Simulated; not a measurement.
# Os2Ga2Cl8, r2SCAN: a self-consistent calculation at fixed positions

Program: an electronic-structure code (development build), plane waves with its own PAW datasets. The cell is a known structure type with other elements put in, at an estimated volume. It was generated, and needn't be a real material.

## Input

Lengths are in Å, energies in eV and positions fractional. Keys for the starting density, mixing and convergence are left out.

```yaml
crystal:
  lattice:
    - [5.390336, 0.0, 0.0]
    - [0.0, 5.390336, 0.0]
    - [0.0, 0.0, 10.160055]
  atoms:
    - { symbol: Os, position: [0.0, 0.0, 0.5] }
    - { symbol: Os, position: [0.0, 0.0, 0.0] }
    - { symbol: Ga, position: [0.0, 0.5, 0.25] }
    - { symbol: Ga, position: [0.5, 0.0, 0.75] }
    - { symbol: Cl, position: [0.2329, 0.26724, 0.37595] }
    - { symbol: Cl, position: [0.26724, 0.7671, 0.62405] }
    - { symbol: Cl, position: [0.7671, 0.73276, 0.37595] }
    - { symbol: Cl, position: [0.73276, 0.2329, 0.62405] }
    - { symbol: Cl, position: [0.2329, 0.73276, 0.12405] }
    - { symbol: Cl, position: [0.26724, 0.2329, 0.87595] }
    - { symbol: Cl, position: [0.7671, 0.26724, 0.12405] }
    - { symbol: Cl, position: [0.73276, 0.7671, 0.87595] }
kpoints:
  mp_grid: { grid: [4, 4, 2], shift: [0.5, 0.5, 0.0] }
magnetization:
  spin_polarized: false
scf:
  occupations: { method: fermi_dirac, width: 0.0177 }
  lower_state_search: "off"
hamiltonian:
  pseudopotentials: { kind: paw }
  xc: r2scan
basis:
  ecutwfc: 500
```

## Result

- Free energy: -39043.9189 eV per cell, -3253.6599 eV per atom (its zero depends on the PAW datasets)
- Energy extrapolated to zero smearing: -39043.9067 eV per cell
- Valence electrons: 114
- k-points at the start of the run: 6
- Spin: not polarised

Electrons near each atom are the smooth valence density's integral over a sphere (radii in Å: Os 1.40, Ga 1.40, Cl 1.28). The spheres may overlap, only waves up to 11 Å⁻¹ are summed, and the values aren't ionic charges.

| Atom | Electrons |
|---|---|
| Os 1 | 15.02 |
| Os 2 | 15.02 |
| Ga 3 | 12.53 |
| Ga 4 | 12.53 |
| Cl 5 | 6.37 |
| Cl 6 | 6.37 |
| Cl 7 | 6.37 |
| Cl 8 | 6.37 |
| Cl 9 | 6.37 |
| Cl 10 | 6.37 |
| Cl 11 | 6.37 |
| Cl 12 | 6.37 |

Long-wave Fourier components of the smooth valence density, as its integral over the cell times exp(-iG·r), in electrons:

| h k l | d, Å | Re | Im |
|---|---|---|---|
| 0 1 0 | 5.390 | 26.4 | 0.00 |
| 1 0 0 | 5.390 | 26.4 | 0.00 |
| 0 0 2 | 5.080 | 4.22 | 0.00 |
| 0 1 1 | 4.762 | 0.00 | 24.8 |
| 0 1 -1 | 4.762 | 0.00 | -24.8 |
| 1 0 1 | 4.762 | 0.00 | -24.8 |
| 1 0 -1 | 4.762 | 0.00 | 24.8 |
| 1 1 0 | 3.812 | 1.81 | 0.00 |
| 1 -1 0 | 3.812 | 1.81 | 0.00 |
| 0 1 2 | 3.697 | 21.6 | 0.00 |
| 0 1 -2 | 3.697 | 21.6 | 0.00 |
| 1 0 2 | 3.697 | 21.6 | 0.00 |
| 1 0 -2 | 3.697 | 21.6 | 0.00 |
| 1 1 2 | 3.049 | 36.7 | -28.1 |

This state isn't known to be the ground state.
